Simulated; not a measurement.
# Li2AgSn, PBE: a self-consistent calculation at fixed positions

Program: an electronic-structure code (development build), plane waves with its own PAW datasets. The cell is strained, with displaced atoms. It was generated, and needn't be a real material.

## Input

Lengths are in Å, energies in eV and positions fractional. Keys for the starting density, mixing and convergence are left out.

```yaml
crystal:
  lattice:
    - [0.000173, 3.282209, 3.27633]
    - [3.273629, 0.005707, 3.270795]
    - [3.276528, 3.279573, 0.002808]
  atoms:
    - { symbol: Li, position: [0.513133, 0.477047, 0.502026] }
    - { symbol: Ag, position: [0.773857, 0.757105, 0.738003] }
    - { symbol: Li, position: [0.277442, 0.290544, 0.207078] }
    - { symbol: Sn, position: [0.992104, 0.01944, 0.993573] }
kpoints:
  mp_grid: { grid: [5, 5, 5], shift: [0.5, 0.0, 0.5] }
magnetization:
  spin_polarized: false
scf:
  occupations: { method: fermi_dirac }
  lower_state_search: "off"
hamiltonian:
  pseudopotentials: { kind: paw }
  xc: pbe
basis:
  ecutwfc: 420
```

## Result

- Free energy: -14025.5459 eV per cell, -3506.3865 eV per atom (its zero depends on the PAW datasets)
- Energy extrapolated to zero smearing: -14025.5239 eV per cell
- Valence electrons: 39
- k-points at the start of the run: 63
- Spin: not polarised

Electrons near each atom are the smooth valence density's integral over a sphere (radii in Å: Li 1.40, Ag 1.40, Sn 1.40). The spheres may overlap, only waves up to 11 Å⁻¹ are summed, and the values aren't ionic charges.

| Atom | Electrons |
|---|---|
| Li 1 | 2.68 |
| Ag 2 | 18.13 |
| Li 3 | 2.75 |
| Sn 4 | 12.31 |

Long-wave Fourier components of the smooth valence density, as the integral over the cell of the density times exp(-iG·r), in electrons:

| h k l | d, Å | Re | Im |
|---|---|---|---|
| 1 1 1 | 3.785 | 6.22 | -12.8 |
| 1 0 0 | 3.785 | 9.42 | 13.0 |
| 0 0 1 | 3.781 | 7.08 | 12.9 |
| 0 1 0 | 3.776 | 7.67 | 11.0 |
| 1 0 1 | 3.278 | -4.62 | 1.41 |
| 0 1 1 | 3.275 | -4.67 | -0.90 |
| 1 1 0 | 3.272 | -4.23 | 2.90 |
| 2 1 1 | 2.319 | 18.9 | -3.11 |
| 1 1 2 | 2.318 | 19.4 | -0.15 |
| 1 -1 0 | 2.316 | 19.1 | -0.22 |
| 1 0 -1 | 2.316 | 19.0 | -2.96 |
| 1 2 1 | 2.314 | 19.0 | -2.91 |
| 0 1 -1 | 2.313 | 18.9 | -2.74 |
| 2 1 2 | 1.978 | 5.11 | 6.91 |

This state isn't known to be the ground state.
